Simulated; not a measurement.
# N2Nb2, a composed functional: a self-consistent calculation at fixed positions

Program: an electronic-structure code (development build), plane waves with its own PAW datasets. The cell matches entry 1539168 of the Crystallography Open Database, at 1.027 times its volume per atom.

## Input

Lengths are in Å, energies in eV and positions fractional. Keys for the starting density, mixing and convergence are left out.

```yaml
crystal:
  lattice:
    - [2.99371052, 0.0, 0.0]
    - [-1.49685526, 2.59263201, 0.0]
    - [0.0, 0.0, 5.58785603]
  atoms:
    - { symbol: "N", position: [0.0, 0.0, 0.0] }
    - { symbol: "N", position: [0.0, 0.0, 0.5] }
    - { symbol: Nb, position: [0.3333, 0.6667, 0.25] }
    - { symbol: Nb, position: [0.6666, 0.3333, 0.75] }
kpoints:
  mp_grid: { grid: [7, 7, 3], shift: [0.0, 0.0, 0.5] }
magnetization:
  spin_polarized: false
scf:
  occupations: { method: fermi_dirac, width: 0.0281 }
  lower_state_search: "off"
hamiltonian:
  pseudopotentials: { kind: paw }
  xc: { exchange: pbe, correlation: lda }
basis:
  ecutwfc: 420
```

## Result

- Free energy: -9980.3492 eV per cell, -2495.0873 eV per atom (its zero depends on the PAW datasets)
- Energy extrapolated to zero smearing: -9980.3465 eV per cell
- Valence electrons: 36
- k-points at the start of the run: 32
- Spin: not polarised

Electrons near each atom are the smooth valence density's integral over a sphere (radii in Å: N 1.02, Nb 1.40). The spheres may overlap, only waves up to 11 Å⁻¹ are summed, and the values aren't ionic charges.

| Atom | Electrons |
|---|---|
| N 1 | 5.08 |
| N 2 | 5.08 |
| Nb 3 | 11.70 |
| Nb 4 | 11.70 |

Long-wave Fourier components of the smooth valence density, as its integral over the cell times exp(-iG·r), in electrons:

| h k l | d, Å | Re | Im |
|---|---|---|---|
| 0 0 2 | 2.794 | -6.23 | 0.00 |
| 0 1 0 | 2.593 | 0.35 | 0.00 |
| 1 0 0 | 2.593 | 0.35 | 0.00 |
| 1 -1 0 | 2.593 | 0.35 | 0.00 |
| 0 1 1 | 2.352 | 8.48 | 0.00 |
| 0 1 -1 | 2.352 | -8.48 | 0.00 |
| 1 0 1 | 2.352 | -8.48 | 0.00 |
| 1 0 -1 | 2.352 | 8.48 | 0.00 |
| 1 -1 1 | 2.352 | 8.48 | 0.00 |
| 1 -1 -1 | 2.352 | -8.48 | 0.00 |
| 0 1 2 | 1.901 | 7.28 | 0.00 |
| 0 1 -2 | 1.901 | 7.28 | 0.00 |
| 1 0 2 | 1.900 | 7.28 | 0.00 |
| 1 0 -2 | 1.900 | 7.28 | 0.00 |

This state isn't known to be the ground state.
